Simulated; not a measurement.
# Pt3Er3In2, PBE: a self-consistent calculation at fixed positions

Program: an electronic-structure code (development build), plane waves with its own PAW datasets. The cell is a crystal's, with a point defect. It was generated, and needn't be a real material.

## Input

Lengths are in Å, energies in eV and positions fractional. Keys for the starting density, mixing and convergence are left out.

```yaml
crystal:
  lattice:
    - [7.261908, 0.032778, -0.069293]
    - [-3.602568, 6.622644, -0.099009]
    - [-0.034697, -0.077278, 3.690891]
  atoms:
    - { symbol: Pt, position: [0.319316, 0.669565, 0.02751] }
    - { symbol: Pt, position: [0.666823, 0.322313, 0.00348] }
    - { symbol: Er, position: [0.612988, 0.001262, 0.5099] }
    - { symbol: Er, position: [0.427913, 0.422581, 0.514032] }
    - { symbol: Er, position: [0.024114, 0.574617, 0.481172] }
    - { symbol: Pt, position: [0.010331, 0.021677, 0.491435] }
    - { symbol: In, position: [0.241629, 0.002645, 0.990465] }
    - { symbol: In, position: [0.758427, 0.770715, 0.005767] }
kpoints:
  mp_grid: { grid: [3, 3, 5], shift: [0.0, 0.0, 0.5] }
magnetization:
  spin_polarized: false
scf:
  occupations: { method: fermi_dirac }
  lower_state_search: "off"
hamiltonian:
  pseudopotentials: { kind: paw }
  xc: pbe
basis:
  ecutwfc: 420
```

## Result

- Free energy: -85028.5517 eV per cell, -10628.5690 eV per atom (its zero depends on the PAW datasets)
- Energy extrapolated to zero smearing: -85027.7167 eV per cell
- Valence electrons: 146
- k-points at the start of the run: 23
- Spin: not polarised

Electrons near each atom are the smooth valence density's integral over a sphere (radii in Å: Pt 1.40, Er 1.40, In 1.40). The spheres may overlap, only waves up to 11 Å⁻¹ are summed, and the values aren't ionic charges.

| Atom | Electrons |
|---|---|
| Pt 1 | 17.14 |
| Pt 2 | 17.03 |
| Er 3 | 20.12 |
| Er 4 | 20.07 |
| Er 5 | 20.14 |
| Pt 6 | 17.17 |
| In 7 | 11.74 |
| In 8 | 11.70 |

Long-wave Fourier components of the smooth valence density, as its integral over the cell times exp(-iG·r), in electrons:

| h k l | d, Å | Re | Im |
|---|---|---|---|
| 0 1 0 | 6.635 | -1.41 | 8.05 |
| 1 0 0 | 6.392 | -10.7 | -0.44 |
| 1 -1 0 | 6.348 | -4.43 | -3.66 |
| 1 1 0 | 3.791 | 14.1 | 25.7 |
| 1 -2 0 | 3.764 | 25.7 | 15.3 |
| 0 0 1 | 3.688 | -18.4 | -2.46 |
| 2 -1 0 | 3.630 | 0.66 | -15.9 |
| 0 2 0 | 3.317 | 31.4 | -2.02 |
| 0 1 -1 | 3.281 | -4.72 | 7.08 |
| 1 0 -1 | 3.246 | -9.96 | 2.81 |
| 2 0 0 | 3.196 | 8.45 | -10.3 |
| 1 -1 1 | 3.193 | -4.57 | -10.2 |
| 1 -1 -1 | 3.184 | -6.21 | -15.7 |
| 2 -2 0 | 3.174 | 33.2 | -5.42 |

This state isn't known to be the ground state.
